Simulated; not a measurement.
# FeO3Ba, r2SCAN +U: a self-consistent calculation at fixed positions

Program: an electronic-structure code (development build), plane waves with its own PAW datasets. The cell is strained, with displaced atoms. It was generated, and needn't be a real material.

## Input

Lengths are in Å, energies in eV and positions fractional. Keys for the starting density, mixing and convergence are left out.

```yaml
crystal:
  lattice:
    - [4.036266, 0.034677, 0.026141]
    - [0.034677, 4.166466, 0.130473]
    - [0.026141, 0.130473, 4.094809]
  atoms:
    - { symbol: Fe, position: [0.472427, 0.499511, 0.492308] }
    - { symbol: O, position: [0.491067, 0.534295, 0.008261] }
    - { symbol: O, position: [0.004647, 0.513629, 0.516902] }
    - { symbol: O, position: [0.504815, 0.989388, 0.503124] }
    - { symbol: Ba, position: [0.006504, 0.003418, 0.989366] }
kpoints:
  mp_grid: { grid: [5, 4, 5], shift: [0.0, 0.5, 0.5] }
magnetization:
  spin_polarized: true
scf:
  occupations: { method: fermi_dirac }
hamiltonian:
  pseudopotentials: { kind: paw }
  xc: r2scan
  hubbard: { projectors: atomic, sites: [{ species: Fe, l: d, u_eff: 5.76 }] }
basis:
  ecutwfc: 500
```

## Result

- Free energy: -12155.7520 eV per cell, -2431.1504 eV per atom (its zero depends on the PAW datasets)
- Energy extrapolated to zero smearing: -12155.7179 eV per cell
- Valence electrons: 44
- k-points at the start of the run: 50
- Spin: collinear
- Total spin moment of the cell: about 4.1 μB

Electrons near each atom are the smooth valence density's integral over a sphere (radii in Å: Fe 1.40, O 0.95, Ba 1.40). The spheres may overlap, only waves up to 11 Å⁻¹ are summed, and the values aren't ionic charges. The spin moments are the program's own, from other spheres that don't overlap.

| Atom | Electrons | Spin moment, μB |
|---|---|---|
| Fe 1 | 15.54 | 3.79 |
| O 2 | 5.63 | -0.06 |
| O 3 | 5.66 | 0.02 |
| O 4 | 5.62 | -0.07 |
| Ba 5 | 7.38 | 0.00 |

Eigenvalues of the Hubbard occupation matrices (spin up; spin down):

- Fe 1 3d: 0.97 0.98 1.00 1.00 1.00; 0.11 0.14 0.15 0.34 0.38

Long-wave Fourier components of the smooth valence density, as its integral over the cell times exp(-iG·r), in electrons:

| h k l | d, Å | Re | Im |
|---|---|---|---|
| 0 1 0 | 4.160 | -12.4 | 1.78 |
| 0 0 1 | 4.088 | -12.5 | 0.12 |
| 1 0 0 | 4.036 | -12.3 | -2.70 |
| 0 1 1 | 3.012 | 10.0 | 0.86 |
| 1 1 0 | 2.920 | 9.46 | 1.37 |
| 1 0 1 | 2.890 | 9.35 | 2.86 |
| 1 -1 0 | 2.873 | 9.22 | 3.15 |
| 1 0 -1 | 2.855 | 9.38 | 0.16 |
| 0 1 -1 | 2.828 | 9.41 | -0.34 |
| 1 1 1 | 2.438 | 3.91 | -3.78 |
| 1 -1 -1 | 2.390 | 3.44 | 0.17 |
| 1 1 -1 | 2.319 | 3.34 | -1.66 |
| 1 -1 1 | 2.313 | 3.37 | -1.79 |
| 0 2 0 | 2.080 | 18.9 | -1.42 |

This state isn't known to be the ground state.
